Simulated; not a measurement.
# Si4, a composed functional: a self-consistent calculation at fixed positions

Program: an electronic-structure code (development build), plane waves with its own PAW datasets. The system is an isolated atom, molecule or cluster in a periodic box.

## Input

Lengths are in Å, energies in eV and positions fractional. Keys for the starting density, mixing and convergence are left out.

```yaml
crystal:
  lattice:
    - [12.15826, 0.0, 0.0]
    - [0.0, 10.759482, 0.0]
    - [0.0, 0.0, 11.713369]
  atoms:
    - { symbol: Si, position: [0.512920143, 0.517489295, 0.484404055] }
    - { symbol: Si, position: [0.536505028, 0.396717856, 0.635589182] }
    - { symbol: Si, position: [0.648923558, 0.549582362, 0.364410818] }
    - { symbol: Si, position: [0.351076442, 0.603282144, 0.450725865] }
kpoints:
  mp_grid: { grid: [1, 1, 1], shift: [0, 0, 0] }
magnetization:
  spin_polarized: false
scf:
  occupations: { method: fermi_dirac, width: 0.0157 }
hamiltonian:
  pseudopotentials: { kind: paw }
  xc:
    exchange: pbe
    correlation: pbe
    exx: { coeff: 0.364, omega: 0.281 }
basis:
  ecutwfc: 420
```

## Result

- Free energy: -2535.1113 eV per cell, -633.7778 eV per atom (its zero depends on the PAW datasets)
- Valence electrons: 16
- k-points at the start of the run: 1
- Spin: not polarised

Electrons near each atom are the smooth valence density's integral over a sphere (radii in Å: Si 1.40). The spheres may overlap, only waves up to 11 Å⁻¹ are summed, and the values aren't ionic charges.

| Atom | Electrons |
|---|---|
| Si 1 | 3.74 |
| Si 2 | 2.85 |
| Si 3 | 2.87 |
| Si 4 | 2.86 |

Long-wave Fourier components of the smooth valence density, as its integral over the cell times exp(-iG·r), in electrons:

| h k l | d, Å | Re | Im |
|---|---|---|---|
| 1 0 0 | 12.158 | -11.7 | 1.00 |
| 0 0 1 | 11.713 | -11.8 | -1.51 |
| 0 1 0 | 10.759 | -12.7 | 1.59 |
| 1 0 1 | 8.435 | 9.43 | 0.14 |
| 1 0 -1 | 8.435 | 7.99 | 0.11 |
| 1 1 0 | 8.057 | 10.5 | -1.43 |
| 1 -1 0 | 8.057 | 8.18 | -0.94 |
| 0 1 1 | 7.924 | 12.5 | -0.14 |
| 0 1 -1 | 7.924 | 6.57 | -3.15 |
| 1 1 1 | 6.638 | -11.3 | 0.92 |
| 1 1 -1 | 6.638 | -5.23 | 0.68 |
| 1 -1 1 | 6.638 | -4.63 | -1.06 |
| 1 -1 -1 | 6.638 | -7.31 | 0.31 |
| 2 0 0 | 6.079 | 3.89 | -1.67 |

A later search on this cell and these settings reached a state 35 meV per atom lower, so the state above isn't the ground state.
